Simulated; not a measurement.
# Bi2O2Cl2, PBE: a self-consistent calculation at fixed positions

Program: an electronic-structure code (development build), plane waves with its own PAW datasets. The cell is strained, with displaced atoms. It was generated, and needn't be a real material.

## Input

Lengths are in Å, energies in eV and positions fractional. Keys for the starting density, mixing and convergence are left out.

```yaml
crystal:
  lattice:
    - [3.985598, -0.110772, 0.007265]
    - [-0.110772, 3.953302, -0.105197]
    - [0.013759, -0.199228, 7.351648]
  atoms:
    - { symbol: Bi, position: [0.001284, 0.491894, 0.161955] }
    - { symbol: Bi, position: [0.485425, 0.97972, 0.84259] }
    - { symbol: O, position: [0.008503, 0.006675, 0.996206] }
    - { symbol: O, position: [0.494691, 0.488659, 0.000614] }
    - { symbol: Cl, position: [0.980876, 0.504428, 0.655373] }
    - { symbol: Cl, position: [0.494795, 0.00779, 0.353622] }
kpoints:
  mp_grid: { grid: [5, 5, 3], shift: [0.0, 0.5, 0.0] }
magnetization:
  spin_polarized: false
scf:
  occupations: { method: fermi_dirac, width: 0.0518 }
  lower_state_search: "off"
hamiltonian:
  pseudopotentials: { kind: paw }
  xc: pbe
basis:
  ecutwfc: 420
```

## Result

- Free energy: -28089.1866 eV per cell, -4681.5311 eV per atom (its zero depends on the PAW datasets)
- Energy extrapolated to zero smearing: -28089.1866 eV per cell
- Valence electrons: 56
- k-points at the start of the run: 38
- Spin: not polarised

Electrons near each atom are the smooth valence density's integral over a sphere (radii in Å: Bi 1.40, O 0.95, Cl 1.28). The spheres may overlap, only waves up to 11 Å⁻¹ are summed, and the values aren't ionic charges.

| Atom | Electrons |
|---|---|
| Bi 1 | 12.60 |
| Bi 2 | 12.64 |
| O 3 | 5.69 |
| O 4 | 5.68 |
| Cl 5 | 6.20 |
| Cl 6 | 6.18 |

Long-wave Fourier components of the smooth valence density, as its integral over the cell times exp(-iG·r), in electrons:

| h k l | d, Å | Re | Im |
|---|---|---|---|
| 0 0 1 | 7.344 | 18.1 | 0.14 |
| 1 0 0 | 3.981 | 0.01 | -1.00 |
| 0 1 0 | 3.944 | -0.06 | 0.10 |
| 0 0 2 | 3.672 | -0.87 | 0.59 |
| 0 1 -1 | 3.555 | 1.62 | -8.50 |
| 1 0 1 | 3.502 | 0.09 | -9.22 |
| 1 0 -1 | 3.498 | -0.08 | 6.99 |
| 0 1 1 | 3.400 | -1.56 | 8.06 |
| 1 -1 0 | 2.883 | -12.8 | -0.28 |
| 0 1 -2 | 2.762 | 1.63 | -19.7 |
| 1 1 0 | 2.727 | -11.6 | -2.01 |
| 1 -1 1 | 2.721 | 4.67 | 0.64 |
| 1 0 2 | 2.701 | 0.28 | -18.2 |
| 1 0 -2 | 2.697 | -1.64 | 17.7 |

This state isn't known to be the ground state.
